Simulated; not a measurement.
# Sc4Sb4, revPBE with spin-orbit coupling: a self-consistent calculation at fixed positions

Program: an electronic-structure code (development build), plane waves with its own PAW datasets. The cell is strained, with displaced atoms. It was generated, and needn't be a real material.

## Input

Lengths are in Å, energies in eV and positions fractional. Keys for the starting density, mixing and convergence are left out.

```yaml
crystal:
  lattice:
    - [-2.886093, -0.007113, 2.843588]
    - [2.829214, -5.417959, 2.800936]
    - [2.863099, 5.437617, 2.806368]
  atoms:
    - { symbol: Sc, position: [0.996282, 0.247415, 0.74694] }
    - { symbol: Sc, position: [0.00592, 0.746169, 0.251337] }
    - { symbol: Sc, position: [0.502953, 0.245302, 0.249178] }
    - { symbol: Sc, position: [0.489674, 0.749836, 0.749559] }
    - { symbol: Sb, position: [0.007529, 0.008558, 0.986529] }
    - { symbol: Sb, position: [0.993481, 0.501904, 0.507955] }
    - { symbol: Sb, position: [0.517488, 0.017534, 0.502663] }
    - { symbol: Sb, position: [0.513794, 0.491892, 0.00619] }
kpoints:
  mp_grid: { grid: [5, 3, 3], shift: [0.0, 0.0, 0.5] }
magnetization:
  noncollinear: true
  spin_orbit: true
scf:
  occupations: { method: fermi_dirac }
hamiltonian:
  pseudopotentials: { kind: paw_fr }
  xc: revpbe
basis:
  ecutwfc: 420
```

## Result

- Free energy: -34533.8097 eV per cell, -4316.7262 eV per atom (its zero depends on the PAW datasets)
- Energy extrapolated to zero smearing: -34533.7836 eV per cell
- Valence electrons: 104
- k-points at the start of the run: 23
- Spin: spinor wavefunctions, with every site's spin moment under 0.01 μB

Electrons near each atom are the smooth valence density's integral over a sphere (radii in Å: Sc 1.40, Sb 1.40). The spheres may overlap, only waves up to 11 Å⁻¹ are summed, and the values aren't ionic charges.

| Atom | Electrons |
|---|---|
| Sc 1 | 9.83 |
| Sc 2 | 9.63 |
| Sc 3 | 9.76 |
| Sc 4 | 9.68 |
| Sb 5 | 13.47 |
| Sb 6 | 13.46 |
| Sb 7 | 13.48 |
| Sb 8 | 13.45 |

Long-wave Fourier components of the smooth valence density, as the integral over the cell of the density times exp(-iG·r), in electrons:

| h k l | d, Å | Re | Im |
|---|---|---|---|
| 0 0 1 | 6.450 | -0.28 | 1.49 |
| 0 1 0 | 6.419 | 0.11 | -2.68 |
| 0 1 -1 | 5.428 | -0.02 | -1.27 |
| 1 0 0 | 4.051 | 0.10 | 1.62 |
| 0 1 1 | 3.995 | 0.06 | 1.02 |
| 1 0 -1 | 3.453 | -0.46 | -2.74 |
| 1 -1 0 | 3.441 | -1.37 | -1.81 |
| 1 1 0 | 3.411 | 0.95 | 0.52 |
| 1 0 1 | 3.409 | -0.06 | 0.52 |
| 0 1 -2 | 3.302 | 0.12 | -4.93 |
| 0 2 -1 | 3.290 | 0.60 | 1.26 |
| 1 1 -1 | 3.252 | 10.8 | -3.50 |
| 1 -1 1 | 3.241 | 11.0 | -0.81 |
| 0 0 2 | 3.225 | 10.9 | -0.66 |

This state isn't known to be the ground state.
